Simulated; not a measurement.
# BaZrO6NaOs, PBE: a self-consistent calculation at fixed positions

Program: an electronic-structure code (development build), plane waves with its own PAW datasets. The cell is a crystal's, with a point defect. It was generated, and needn't be a real material.

## Input

Lengths are in Å, energies in eV and positions fractional. Keys for the starting density, mixing and convergence are left out.

```yaml
crystal:
  lattice:
    - [0.137395, 3.935752, 4.162535]
    - [4.199658, 0.037382, 4.262547]
    - [4.185533, 4.02164, 0.051507]
  atoms:
    - { symbol: Ba, position: [0.241933, 0.264401, 0.243743] }
    - { symbol: Zr, position: [0.744898, 0.708019, 0.80043] }
    - { symbol: O, position: [0.782924, 0.213673, 0.228144] }
    - { symbol: O, position: [0.236835, 0.797942, 0.19705] }
    - { symbol: O, position: [0.237397, 0.805777, 0.778385] }
    - { symbol: O, position: [0.731965, 0.237618, 0.768871] }
    - { symbol: O, position: [0.206209, 0.229126, 0.781531] }
    - { symbol: O, position: [0.748686, 0.796237, 0.206344] }
    - { symbol: Na, position: [0.464698, 0.49291, 0.482578] }
    - { symbol: Os, position: [0.996528, 0.012172, 0.973258] }
kpoints:
  mp_grid: { grid: [4, 4, 4], shift: [0.0, 0.5, 0.0] }
magnetization:
  spin_polarized: false
scf:
  occupations: { method: fermi_dirac }
  lower_state_search: "off"
hamiltonian:
  pseudopotentials: { kind: paw }
  xc: pbe
basis:
  ecutwfc: 420
```

## Result

- Free energy: -26408.1719 eV per cell, -2640.8172 eV per atom (its zero depends on the PAW datasets)
- Energy extrapolated to zero smearing: -26408.0662 eV per cell
- Valence electrons: 83
- k-points at the start of the run: 32
- Spin: not polarised

Electrons near each atom are the smooth valence density's integral over a sphere (radii in Å: Ba 1.40, Zr 1.40, O 0.95, Na 1.40, Os 1.40). The spheres may overlap, only waves up to 11 Å⁻¹ are summed, and the values aren't ionic charges.

| Atom | Electrons |
|---|---|
| Ba 1 | 7.39 |
| Zr 2 | 9.54 |
| O 3 | 5.70 |
| O 4 | 5.75 |
| O 5 | 5.92 |
| O 6 | 5.70 |
| O 7 | 5.78 |
| O 8 | 5.65 |
| Na 9 | 8.77 |
| Os 10 | 17.13 |

Long-wave Fourier components of the smooth valence density, as its integral over the cell times exp(-iG·r), in electrons:

| h k l | d, Å | Re | Im |
|---|---|---|---|
| 1 1 1 | 4.804 | 9.32 | -4.05 |
| 0 1 0 | 4.743 | 8.94 | 0.02 |
| 0 0 1 | 4.730 | 13.8 | 3.18 |
| 1 0 0 | 4.595 | 7.21 | 0.99 |
| 1 1 0 | 4.184 | 16.4 | -2.81 |
| 0 1 1 | 4.120 | 17.1 | 3.18 |
| 1 0 1 | 3.958 | 15.9 | 5.07 |
| 1 2 1 | 2.991 | 16.9 | 5.36 |
| 1 1 2 | 2.900 | 15.0 | 4.49 |
| 0 1 -1 | 2.894 | 15.5 | 2.58 |
| 1 0 -1 | 2.883 | 15.4 | 0.94 |
| 2 1 1 | 2.857 | 14.0 | -0.44 |
| 1 -1 0 | 2.812 | 15.1 | 1.30 |
| 1 2 0 | 2.534 | 6.35 | -5.42 |

This state isn't known to be the ground state.
